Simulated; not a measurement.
# Os8B15, r2SCAN: a self-consistent calculation at fixed positions

Program: an electronic-structure code (development build), plane waves with its own PAW datasets. The cell is a crystal's, with a point defect. It was generated, and needn't be a real material.

## Input

Lengths are in Å, energies in eV and positions fractional. Keys for the starting density, mixing and convergence are left out.

```yaml
crystal:
  lattice:
    - [4.730351, -0.029672, 0.059016]
    - [0.01522, 5.811282, 4.1309]
    - [0.087994, -5.71873, 4.00111]
  atoms:
    - { symbol: Os, position: [0.255142, 0.139853, 0.020979] }
    - { symbol: Os, position: [0.253071, 0.639569, 0.515203] }
    - { symbol: Os, position: [0.245637, 0.892981, 0.267891] }
    - { symbol: Os, position: [0.249085, 0.386712, 0.761589] }
    - { symbol: Os, position: [0.751936, 0.610875, 0.237786] }
    - { symbol: Os, position: [0.745576, 0.104511, 0.731407] }
    - { symbol: Os, position: [0.752555, 0.359695, 0.488081] }
    - { symbol: Os, position: [0.755034, 0.862942, 0.985416] }
    - { symbol: B, position: [0.058592, 0.383206, 0.25098] }
    - { symbol: B, position: [0.053589, 0.878749, 0.753992] }
    - { symbol: B, position: [0.063055, 0.626257, 0.001968] }
    - { symbol: B, position: [0.059012, 0.126752, 0.504563] }
    - { symbol: B, position: [0.446055, 0.376663, 0.259191] }
    - { symbol: B, position: [0.433756, 0.882149, 0.756004] }
    - { symbol: B, position: [0.446811, 0.627889, 0.00741] }
    - { symbol: B, position: [0.442254, 0.129596, 0.50284] }
    - { symbol: B, position: [0.554994, 0.872778, 0.496113] }
    - { symbol: B, position: [0.561579, 0.37132, 0.996042] }
    - { symbol: B, position: [0.559851, 0.123881, 0.244945] }
    - { symbol: B, position: [0.551806, 0.622437, 0.746518] }
    - { symbol: B, position: [0.94166, 0.869517, 0.49905] }
    - { symbol: B, position: [0.938454, 0.372405, 0.997221] }
    - { symbol: B, position: [0.94925, 0.120326, 0.243657] }
kpoints:
  mp_grid: { grid: [4, 3, 3], shift: [0.5, 0.5, 0.5] }
magnetization:
  spin_polarized: false
scf:
  occupations: { method: fermi_dirac, width: 0.1275 }
  lower_state_search: "off"
hamiltonian:
  pseudopotentials: { kind: paw }
  xc: r2scan
basis:
  ecutwfc: 500
```

## Result

- Free energy: -93533.0825 eV per cell, -4066.6558 eV per atom (its zero depends on the PAW datasets)
- Energy extrapolated to zero smearing: -93532.9595 eV per cell
- Valence electrons: 173
- k-points at the start of the run: 18
- Spin: not polarised

Electrons near each atom are the smooth valence density's integral over a sphere (radii in Å: Os 1.40, B 1.15). The spheres may overlap, only waves up to 11 Å⁻¹ are summed, and the values aren't ionic charges.

| Atom | Electrons |
|---|---|
| Os 1 | 15.44 |
| Os 2 | 15.28 |
| Os 3 | 15.44 |
| Os 4 | 15.27 |
| Os 5 | 15.39 |
| Os 6 | 15.44 |
| Os 7 | 15.30 |
| Os 8 | 15.24 |
| B 9 | 3.40 |
| B 10 | 3.30 |
| B 11 | 3.21 |
| B 12 | 3.45 |
| B 13 | 3.39 |
| B 14 | 3.37 |
| B 15 | 3.32 |
| B 16 | 3.41 |
| B 17 | 3.40 |
| B 18 | 3.35 |
| B 19 | 3.39 |
| B 20 | 3.14 |
| B 21 | 3.45 |
| B 22 | 3.40 |
| B 23 | 3.42 |

Long-wave Fourier components of the smooth valence density, as the integral over the cell of the density times exp(-iG·r), in electrons:

| h k l | d, Å | Re | Im |
|---|---|---|---|
| 0 1 0 | 6.716 | 2.67 | -1.93 |
| 0 0 1 | 6.572 | -1.08 | -2.72 |
| 0 1 -1 | 5.763 | -1.02 | -1.54 |
| 1 0 0 | 4.729 | -1.78 | -0.88 |
| 0 1 1 | 4.064 | 31.9 | 1.27 |
| 1 1 0 | 3.891 | 1.12 | 0.19 |
| 1 0 1 | 3.890 | 0.38 | -2.01 |
| 1 -1 0 | 3.842 | 1.12 | 0.90 |
| 1 0 -1 | 3.789 | -0.05 | 2.35 |
| 1 -1 1 | 3.679 | -2.34 | -0.53 |
| 1 1 -1 | 3.633 | -0.25 | -0.80 |
| 0 2 -1 | 3.505 | 2.83 | 0.04 |
| 0 1 -2 | 3.443 | 0.34 | 1.43 |
| 0 2 0 | 3.358 | 1.01 | 1.75 |

This state isn't known to be the ground state.
